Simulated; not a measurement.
# Cr4O2, PBEsol +U: a self-consistent calculation at fixed positions

Program: an electronic-structure code (development build), plane waves with its own PAW datasets. The cell is a known structure type with other elements put in, at an estimated volume. It was generated, and needn't be a real material.

## Input

Lengths are in Å, energies in eV and positions fractional. Keys for the starting density, mixing and convergence are left out.

```yaml
crystal:
  lattice:
    - [4.275282, 0.0, 0.0]
    - [0.0, 4.275282, 0.0]
    - [0.0, 0.0, 4.275282]
  atoms:
    - { symbol: Cr, position: [0.25, 0.25, 0.25], spin: 3.0 }
    - { symbol: Cr, position: [0.75, 0.75, 0.25], spin: 3.0 }
    - { symbol: Cr, position: [0.25, 0.75, 0.75], spin: 3.0 }
    - { symbol: Cr, position: [0.75, 0.25, 0.75], spin: 3.0 }
    - { symbol: O, position: [0.0, 0.0, 0.0] }
    - { symbol: O, position: [0.5, 0.5, 0.5] }
kpoints:
  mp_grid: { grid: [4, 4, 4], shift: [0.0, 0.0, 0.0] }
magnetization:
  spin_polarized: true
scf:
  occupations: { method: gaussian, width: 0.0108 }
hamiltonian:
  pseudopotentials: { kind: paw }
  xc: pbesol
  hubbard:
    projectors: all-electron-ortho-atomic
    sites: [{ species: Cr, l: d, u_eff: 5.19 }]
    double_counting: amf
basis:
  ecutwfc: 420
```

## Result

- Free energy: -14526.3219 eV per cell, -2421.0536 eV per atom (its zero depends on the PAW datasets)
- Energy extrapolated to zero smearing: -14526.3219 eV per cell
- Valence electrons: 68
- k-points at the start of the run: 36 (the crystal's symmetry wasn't imposed)
- Spin: collinear
- Total spin moment of the cell: about 0.0 μB

Electrons near each atom are the smooth valence density's integral over a sphere (radii in Å: Cr 1.40, O 0.95). The spheres may overlap, only waves up to 11 Å⁻¹ are summed, and the values aren't ionic charges. The spin moments are the program's own, from other spheres that don't overlap.

| Atom | Electrons | Spin moment, μB |
|---|---|---|
| Cr 1 | 13.83 | -0.07 |
| Cr 2 | 13.83 | 0.07 |
| Cr 3 | 13.83 | 0.07 |
| Cr 4 | 13.83 | -0.07 |
| O 5 | 5.96 | 0.00 |
| O 6 | 5.96 | 0.00 |

Long-wave Fourier components of the smooth valence density, as its integral over the cell times exp(-iG·r), in electrons:

| h k l | d, Å | Re | Im |
|---|---|---|---|
| 0 1 1 | 3.023 | 8.76 | 0.00 |
| 0 1 -1 | 3.023 | 8.76 | 0.00 |
| 1 0 1 | 3.023 | 8.80 | 0.00 |
| 1 0 -1 | 3.023 | 8.80 | 0.00 |
| 1 1 0 | 3.023 | 8.76 | 0.00 |
| 1 -1 0 | 3.023 | 8.77 | 0.00 |
| 1 1 1 | 2.468 | 0.00 | 32.5 |
| 1 1 -1 | 2.468 | 0.00 | -32.5 |
| 1 -1 1 | 2.468 | 0.00 | -32.5 |
| 1 -1 -1 | 2.468 | 0.00 | 32.5 |
| 0 0 2 | 2.138 | -21.8 | 0.00 |
| 0 2 0 | 2.138 | -21.8 | 0.00 |
| 2 0 0 | 2.138 | -21.8 | 0.00 |
| 1 2 1 | 1.745 | 5.02 | 0.00 |

This state isn't known to be the ground state.
